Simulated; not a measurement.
# Cl4, PBE: a self-consistent calculation at fixed positions

Program: an electronic-structure code (development build), plane waves with its own PAW datasets. The cell is a known structure type with other elements put in, then strained and with its atoms displaced. It was generated, and needn't be a real material.

## Input

Lengths are in Å, energies in eV and positions fractional. Keys for the starting density, mixing and convergence are left out.

```yaml
crystal:
  lattice:
    - [0.020135, 4.143082, -0.005301]
    - [7.737423, -2.034079, -0.129447]
    - [0.138199, 0.010318, -8.199532]
  atoms:
    - { symbol: Cl, position: [0.118181, 0.016052, 0.90188] }
    - { symbol: Cl, position: [0.364755, 0.008582, 0.4019] }
    - { symbol: Cl, position: [0.872498, 0.977322, 0.113773] }
    - { symbol: Cl, position: [0.674341, 0.008714, 0.611435] }
kpoints:
  mp_grid: { grid: [5, 3, 3], shift: [0.0, 0.5, 0.5] }
magnetization:
  spin_polarized: false
scf:
  occupations: { method: fermi_dirac }
  lower_state_search: "off"
hamiltonian:
  pseudopotentials: { kind: paw }
  xc: pbe
basis:
  ecutwfc: 420
```

## Result

- Free energy: -4317.8151 eV per cell, -1079.4538 eV per atom (its zero depends on the PAW datasets)
- Energy extrapolated to zero smearing: -4317.8150 eV per cell
- Valence electrons: 28
- k-points at the start of the run: 23
- Spin: not polarised

Electrons near each atom are the smooth valence density's integral over a sphere (radii in Å: Cl 1.28). The spheres may overlap, only waves up to 11 Å⁻¹ are summed, and the values aren't ionic charges.

| Atom | Electrons |
|---|---|
| Cl 1 | 6.21 |
| Cl 2 | 6.07 |
| Cl 3 | 6.21 |
| Cl 4 | 6.07 |

Long-wave Fourier components of the smooth valence density, as its integral over the cell times exp(-iG·r), in electrons:

| h k l | d, Å | Re | Im |
|---|---|---|---|
| 0 0 1 | 8.196 | -0.12 | -0.07 |
| 0 1 0 | 7.744 | 24.8 | -0.42 |
| 0 1 1 | 5.726 | 0.72 | 0.59 |
| 0 1 -1 | 5.536 | -0.99 | 0.67 |
| 0 0 2 | 4.098 | 4.66 | -0.43 |
| 1 0 0 | 4.012 | 1.41 | 0.84 |
| 1 -1 0 | 3.993 | 2.07 | 0.42 |
| 0 2 0 | 3.872 | 17.5 | -0.60 |
| 0 1 2 | 3.674 | 5.25 | -0.54 |
| 1 0 1 | 3.619 | 7.80 | -0.08 |
| 1 -1 -1 | 3.599 | 10.1 | -0.09 |
| 1 0 -1 | 3.588 | 9.03 | -0.55 |
| 1 -1 1 | 3.580 | 7.75 | -0.28 |
| 0 1 -2 | 3.572 | 3.14 | 0.18 |

This state isn't known to be the ground state.
